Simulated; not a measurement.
# Mn3O3, r2SCAN +U with spin-orbit coupling: a self-consistent calculation at fixed positions

Program: an electronic-structure code (development build), plane waves with its own PAW datasets. The cell is a known structure type with other elements put in, at an estimated volume. It was generated, and needn't be a real material.

## Input

Lengths are in Å, energies in eV and positions fractional. Keys for the starting density, mixing and convergence are left out.

```yaml
crystal:
  lattice:
    - [3.984356, 0.0, 0.0]
    - [0.0, 3.984356, 0.0]
    - [0.0, 0.0, 3.984356]
  atoms:
    - { symbol: Mn, position: [0.5, 0.5, 0.0], spin: 4.5, spin_axis: [0.0, 0.0, 1.0] }
    - { symbol: Mn, position: [0.0, 0.5, 0.5], spin: -4.5, spin_axis: [0.0, 0.0, 1.0] }
    - { symbol: Mn, position: [0.5, 0.0, 0.5], spin: 4.5, spin_axis: [0.0, 0.0, 1.0] }
    - { symbol: O, position: [0.5, 0.0, 0.0] }
    - { symbol: O, position: [0.0, 0.5, 0.0] }
    - { symbol: O, position: [0.0, 0.0, 0.5] }
kpoints:
  mp_grid: { grid: [5, 5, 5], shift: [0.5, 0.5, 0.5] }
magnetization:
  noncollinear: true
  spin_orbit: true
scf:
  occupations: { method: fermi_dirac, width: 0.018 }
hamiltonian:
  pseudopotentials: { kind: paw_fr }
  xc: r2scan
  hubbard:
    projectors: all-electron-ortho-atomic
    sites: [{ species: Mn, l: d, u_eff: 6.11 }]
basis:
  ecutwfc: 500
```

## Result

- Free energy: -13409.6629 eV per cell, -2234.9438 eV per atom (its zero depends on the PAW datasets)
- Energy extrapolated to zero smearing: -13409.6615 eV per cell
- Valence electrons: 63
- k-points at the start of the run: 27
- Spin: spinor wavefunctions
- Total spin moment of the cell: about (0.0, 0.0, 4.1) μB

Electrons near each atom are the smooth valence density's integral over a sphere (radii in Å: Mn 1.40, O 0.95). The spheres may overlap, only waves up to 11 Å⁻¹ are summed, and the values aren't ionic charges. The spin moments are the program's own, under a smooth weight round each atom that overlaps its neighbours', so an atom can show some of a neighbour's spin and they needn't add up to the total.

| Atom | Electrons | Spin moment (x, y, z), μB |
|---|---|---|
| Mn 1 | 14.78 | 0.00, 0.00, 4.02 |
| Mn 2 | 14.77 | 0.00, 0.00, -4.09 |
| Mn 3 | 14.78 | 0.00, 0.00, 4.02 |
| O 4 | 5.81 | 0.00, 0.00, 0.55 |
| O 5 | 5.82 | 0.00, 0.00, -0.01 |
| O 6 | 5.82 | 0.00, 0.00, -0.01 |

Eigenvalues of the Hubbard occupation matrices (spin and orbital together):

- Mn 1 3d: 0.03 0.05 0.06 0.12 0.15 0.89 0.95 0.99 0.99 1.00
- Mn 2 3d: 0.04 0.04 0.06 0.07 0.14 0.91 0.95 0.99 0.99 1.00
- Mn 3 3d: 0.03 0.05 0.06 0.12 0.15 0.89 0.95 0.99 0.99 1.00

Long-wave Fourier components of the smooth valence density, as its integral over the cell times exp(-iG·r), in electrons:

| h k l | d, Å | Re | Im |
|---|---|---|---|
| 0 0 1 | 3.984 | -6.51 | 0.00 |
| 0 1 0 | 3.984 | -6.51 | 0.00 |
| 1 0 0 | 3.984 | -6.47 | 0.00 |
| 0 1 1 | 2.817 | -14.1 | 0.00 |
| 0 1 -1 | 2.817 | -14.1 | 0.00 |
| 1 0 1 | 2.817 | -14.1 | 0.00 |
| 1 0 -1 | 2.817 | -14.1 | 0.00 |
| 1 1 0 | 2.817 | -14.1 | 0.00 |
| 1 -1 0 | 2.817 | -14.1 | 0.00 |
| 1 1 1 | 2.300 | 14.8 | 0.00 |
| 1 1 -1 | 2.300 | 14.8 | 0.00 |
| 1 -1 1 | 2.300 | 14.8 | 0.00 |
| 1 -1 -1 | 2.300 | 14.8 | 0.00 |
| 0 0 2 | 1.992 | 31.8 | 0.00 |

This state isn't known to be the ground state.
